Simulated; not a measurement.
# Ru2TiSn, r2SCAN: a self-consistent calculation at fixed positions

Program: an electronic-structure code (development build), plane waves with its own PAW datasets. The cell is a known structure type with other elements put in, at an estimated volume. It was generated, and needn't be a real material.

## Input

Lengths are in Å, energies in eV and positions fractional. Keys for the starting density, mixing and convergence are left out.

```yaml
crystal:
  lattice:
    - [0.0, 3.113683, 3.113683]
    - [3.113683, 0.0, 3.113683]
    - [3.113683, 3.113683, 0.0]
  atoms:
    - { symbol: Ru, position: [0.25, 0.25, 0.25] }
    - { symbol: Ru, position: [0.75, 0.75, 0.75] }
    - { symbol: Ti, position: [0.5, 0.5, 0.5] }
    - { symbol: Sn, position: [0.0, 0.0, 0.0] }
kpoints:
  mp_grid: { grid: [5, 5, 5], shift: [0.0, 0.0, 0.0] }
magnetization:
  spin_polarized: false
scf:
  occupations: { method: fermi_dirac }
  lower_state_search: "off"
hamiltonian:
  pseudopotentials: { kind: paw }
  xc: r2scan
basis:
  ecutwfc: 500
```

## Result

- Free energy: -20327.0293 eV per cell, -5081.7573 eV per atom (its zero depends on the PAW datasets)
- Energy extrapolated to zero smearing: -20327.0212 eV per cell
- Valence electrons: 58
- k-points at the start of the run: 10
- Spin: not polarised

Electrons near each atom are the smooth valence density's integral over a sphere (radii in Å: Ru 1.40, Ti 1.40, Sn 1.40). The spheres may overlap, only waves up to 11 Å⁻¹ are summed, and the values aren't ionic charges.

| Atom | Electrons |
|---|---|
| Ru 1 | 15.37 |
| Ru 2 | 15.37 |
| Ti 3 | 11.10 |
| Sn 4 | 12.67 |

Long-wave Fourier components of the smooth valence density, as the integral over the cell of the density times exp(-iG·r), in electrons:

| h k l | d, Å | Re | Im |
|---|---|---|---|
| 0 0 1 | 3.595 | 1.10 | 0.00 |
| 0 1 0 | 3.595 | 1.10 | 0.00 |
| 1 0 0 | 3.595 | 1.10 | 0.00 |
| 1 1 1 | 3.595 | 1.10 | 0.00 |
| 0 1 1 | 3.114 | -4.16 | 0.00 |
| 1 0 1 | 3.114 | -4.16 | 0.00 |
| 1 1 0 | 3.114 | -4.16 | 0.00 |
| 0 1 -1 | 2.202 | 24.6 | 0.00 |
| 1 0 -1 | 2.202 | 24.6 | 0.00 |
| 1 1 2 | 2.202 | 24.6 | 0.00 |
| 1 2 1 | 2.202 | 24.6 | 0.00 |
| 1 -1 0 | 2.202 | 24.6 | 0.00 |
| 2 1 1 | 2.202 | 24.6 | 0.00 |
| 0 1 2 | 1.878 | 0.43 | 0.00 |

This state isn't known to be the ground state.
